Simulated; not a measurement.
# NiCl2Se4, a composed functional: a self-consistent calculation at fixed positions

Program: an electronic-structure code (development build), plane waves with its own PAW datasets. The cell is a known structure type with other elements put in, then strained and with its atoms displaced. It was generated, and needn't be a real material.

## Input

Lengths are in Å, energies in eV and positions fractional. Keys for the starting density, mixing and convergence are left out.

```yaml
crystal:
  lattice:
    - [0.005238, 3.91911, 0.00176]
    - [6.742575, 0.009018, 0.0053]
    - [-3.145785, 1.952737, -5.807971]
  atoms:
    - { symbol: Ni, position: [0.986274, 0.997685, 0.999529] }
    - { symbol: Cl, position: [0.267592, 0.707282, 0.457859] }
    - { symbol: Cl, position: [0.725558, 0.294271, 0.53894] }
    - { symbol: Se, position: [0.372515, 0.989199, 0.26215] }
    - { symbol: Se, position: [0.629123, 0.022714, 0.730048] }
    - { symbol: Se, position: [0.87401, 0.451933, 0.244743] }
    - { symbol: Se, position: [0.129461, 0.552651, 0.764979] }
kpoints:
  mp_grid: { grid: [3, 2, 2], shift: [0, 0, 0] }
magnetization:
  spin_polarized: false
scf:
  occupations: { method: cold, width: 0.1458 }
hamiltonian:
  pseudopotentials: { kind: paw }
  xc:
    exchange: pbe
    correlation: pbe
    exx: { coeff: 0.442, omega: 0.318 }
basis:
  ecutwfc: 420
```

## Result

The hybrid ran on the mesh above. Its free energy and density were then corrected to a 5×3×3 mesh, by adding the change that a PBE run showed between the two meshes.

- Free energy: -29876.3407 eV per cell, -4268.0487 eV per atom (its zero depends on the PAW datasets)
- Valence electrons: 96
- k-points at the start of the run: 8
- Spin: not polarised

Electrons near each atom are the smooth valence density's integral over a sphere (radii in Å: Ni 1.38, Cl 1.28, Se 1.40). The spheres may overlap, only waves up to 11 Å⁻¹ are summed, and the values aren't ionic charges.

| Atom | Electrons |
|---|---|
| Ni 1 | 17.25 |
| Cl 2 | 6.15 |
| Cl 3 | 6.15 |
| Se 4 | 14.76 |
| Se 5 | 14.74 |
| Se 6 | 14.67 |
| Se 7 | 14.68 |

Long-wave Fourier components of the smooth valence density, as its integral over the cell times exp(-iG·r), in electrons:

| h k l | d, Å | Re | Im |
|---|---|---|---|
| 0 1 0 | 5.925 | 14.8 | -0.40 |
| 0 0 1 | 5.806 | 4.46 | -0.17 |
| 0 1 -1 | 5.735 | 17.9 | 0.68 |
| 1 0 0 | 3.714 | 13.7 | 1.12 |
| 1 0 1 | 3.712 | 16.4 | 0.25 |
| 0 1 1 | 3.412 | 9.94 | 0.60 |
| 1 1 0 | 3.392 | -2.27 | 2.44 |
| 1 -1 1 | 3.384 | -3.13 | 0.92 |
| 0 2 -1 | 3.369 | 2.42 | 0.88 |
| 0 1 -2 | 3.303 | 16.4 | 3.02 |
| 0 2 0 | 2.963 | 45.7 | -1.63 |
| 1 1 1 | 2.952 | -27.9 | 2.62 |
| 1 -1 0 | 2.949 | -28.0 | 0.25 |
| 1 1 -1 | 2.906 | 43.1 | 0.18 |

This state isn't known to be the ground state.
